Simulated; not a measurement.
# P8Pb8, PBE: a self-consistent calculation at fixed positions

Program: an electronic-structure code (development build), plane waves with its own PAW datasets. The cell is a slab in vacuum. It was generated, and needn't be a real material.

## Input

Lengths are in Å, energies in eV and positions fractional. Keys for the starting density, mixing and convergence are left out.

```yaml
crystal:
  lattice:
    - [6.992084, 0.0, 0.0]
    - [-0.163014, -12.491461, 0.0]
    - [0.0, 0.0, 15.036657]
  atoms:
    - { symbol: P, position: [0.251281, 0.36634, 0.413095] }
    - { symbol: P, position: [0.750347, 0.059482, 0.311709] }
    - { symbol: P, position: [0.708686, 0.584192, 0.074186] }
    - { symbol: P, position: [0.205185, 0.889511, 0.16809] }
    - { symbol: Pb, position: [0.752582, 0.310924, 0.368896] }
    - { symbol: Pb, position: [0.242928, 0.106313, 0.362768] }
    - { symbol: Pb, position: [0.199877, 0.624549, 0.118285] }
    - { symbol: Pb, position: [0.699558, 0.841754, 0.121647] }
    - { symbol: Pb, position: [0.349915, 0.341515, 0.171296] }
    - { symbol: Pb, position: [0.859969, 0.133219, 0.073142] }
    - { symbol: Pb, position: [0.572111, 0.604112, 0.316968] }
    - { symbol: Pb, position: [0.062048, 0.804193, 0.409423] }
    - { symbol: P, position: [0.099928, 0.558015, 0.354498] }
    - { symbol: P, position: [0.593106, 0.859842, 0.365039] }
    - { symbol: P, position: [0.846324, 0.383924, 0.122761] }
    - { symbol: P, position: [0.341561, 0.085539, 0.125191] }
kpoints:
  mp_grid: { grid: [3, 2, 1], shift: [0.5, 0.0, 0.0] }
magnetization:
  spin_polarized: false
scf:
  occupations: { method: fermi_dirac }
  lower_state_search: "off"
hamiltonian:
  pseudopotentials: { kind: paw }
  xc: pbe
basis:
  ecutwfc: 420
```

## Result

- Free energy: -101279.4720 eV per cell, -6329.9670 eV per atom (its zero depends on the PAW datasets)
- Energy extrapolated to zero smearing: -101279.2213 eV per cell
- Valence electrons: 152
- k-points at the start of the run: 4
- Spin: not polarised

Electrons near each atom are the smooth valence density's integral over a sphere (radii in Å: P 1.39, Pb 1.40). The spheres may overlap, only waves up to 11 Å⁻¹ are summed, and the values aren't ionic charges.

| Atom | Electrons |
|---|---|
| P 1 | 3.89 |
| P 2 | 3.87 |
| P 3 | 3.89 |
| P 4 | 3.88 |
| Pb 5 | 11.75 |
| Pb 6 | 11.73 |
| Pb 7 | 11.75 |
| Pb 8 | 11.73 |
| Pb 9 | 11.74 |
| Pb 10 | 11.75 |
| Pb 11 | 11.74 |
| Pb 12 | 11.75 |
| P 13 | 3.91 |
| P 14 | 3.88 |
| P 15 | 3.89 |
| P 16 | 3.90 |

Long-wave Fourier components of the smooth valence density, as its integral over the cell times exp(-iG·r), in electrons:

| h k l | d, Å | Re | Im |
|---|---|---|---|
| 0 0 1 | 15.037 | 4.84 | -104 |
| 0 1 0 | 12.492 | -1.33 | -0.55 |
| 0 1 1 | 9.608 | -0.64 | 4.17 |
| 0 1 -1 | 9.608 | 1.03 | -3.09 |
| 0 0 2 | 7.518 | -6.14 | -0.34 |
| 1 0 0 | 6.992 | 1.63 | 0.05 |
| 0 1 2 | 6.442 | 11.5 | 2.97 |
| 0 1 -2 | 6.442 | 3.71 | 0.65 |
| 1 0 1 | 6.340 | -4.26 | 13.6 |
| 1 0 -1 | 6.340 | 0.60 | 2.81 |
| 0 2 0 | 6.246 | -12.5 | -5.67 |
| 1 -1 0 | 6.135 | 8.88 | 3.00 |
| 1 1 0 | 6.067 | 9.89 | 5.72 |
| 0 2 1 | 5.768 | 2.43 | -3.12 |

This state isn't known to be the ground state.
